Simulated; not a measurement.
# Ru3Cr, a composed functional: a self-consistent calculation at fixed positions

Program: an electronic-structure code (development build), plane waves with its own PAW datasets. The cell is a known structure type with other elements put in, at an estimated volume. It was generated, and needn't be a real material.

## Input

Lengths are in Å, energies in eV and positions fractional. Keys for the starting density, mixing and convergence are left out.

```yaml
crystal:
  lattice:
    - [3.754383, 0.0, 0.0]
    - [0.0, 3.754383, 0.0]
    - [0.0, 0.0, 3.754383]
  atoms:
    - { symbol: Ru, position: [0.0, 0.5, 0.5] }
    - { symbol: Ru, position: [0.5, 0.0, 0.5] }
    - { symbol: Ru, position: [0.5, 0.5, 0.0] }
    - { symbol: Cr, position: [0.0, 0.0, 0.0] }
kpoints:
  mp_grid: { grid: [5, 5, 5], shift: [0.0, 0.0, 0.0] }
magnetization:
  spin_polarized: false
scf:
  occupations: { method: cold, width: 0.0184 }
  lower_state_search: "off"
hamiltonian:
  pseudopotentials: { kind: paw }
  xc:
    exchange: { pbe: { weight: 1.0, kappa: 1.281, mu: 0.1062 } }
    correlation: pbesol
basis:
  ecutwfc: 420
```

## Result

- Free energy: -20757.4316 eV per cell, -5189.3579 eV per atom (its zero depends on the PAW datasets)
- Energy extrapolated to zero smearing: -20757.4313 eV per cell
- Valence electrons: 62
- k-points at the start of the run: 10
- Spin: not polarised

Electrons near each atom are the smooth valence density's integral over a sphere (radii in Å: Ru 1.40, Cr 1.40). The spheres may overlap, only waves up to 11 Å⁻¹ are summed, and the values aren't ionic charges.

| Atom | Electrons |
|---|---|
| Ru 1 | 15.45 |
| Ru 2 | 15.45 |
| Ru 3 | 15.45 |
| Cr 4 | 13.77 |

Long-wave Fourier components of the smooth valence density, as its integral over the cell times exp(-iG·r), in electrons:

| h k l | d, Å | Re | Im |
|---|---|---|---|
| 0 0 1 | 3.754 | -0.76 | 0.00 |
| 0 1 0 | 3.754 | -0.76 | 0.00 |
| 1 0 0 | 3.754 | -0.76 | 0.00 |
| 0 1 1 | 2.655 | 0.05 | 0.00 |
| 0 1 -1 | 2.655 | 0.05 | 0.00 |
| 1 0 1 | 2.655 | 0.05 | 0.00 |
| 1 0 -1 | 2.655 | 0.05 | 0.00 |
| 1 1 0 | 2.655 | 0.05 | 0.00 |
| 1 -1 0 | 2.655 | 0.05 | 0.00 |
| 1 1 1 | 2.168 | 26.6 | 0.00 |
| 1 1 -1 | 2.168 | 26.6 | 0.00 |
| 1 -1 1 | 2.168 | 26.6 | 0.00 |
| 1 -1 -1 | 2.168 | 26.6 | 0.00 |
| 0 0 2 | 1.877 | 21.4 | 0.00 |

This state isn't known to be the ground state.
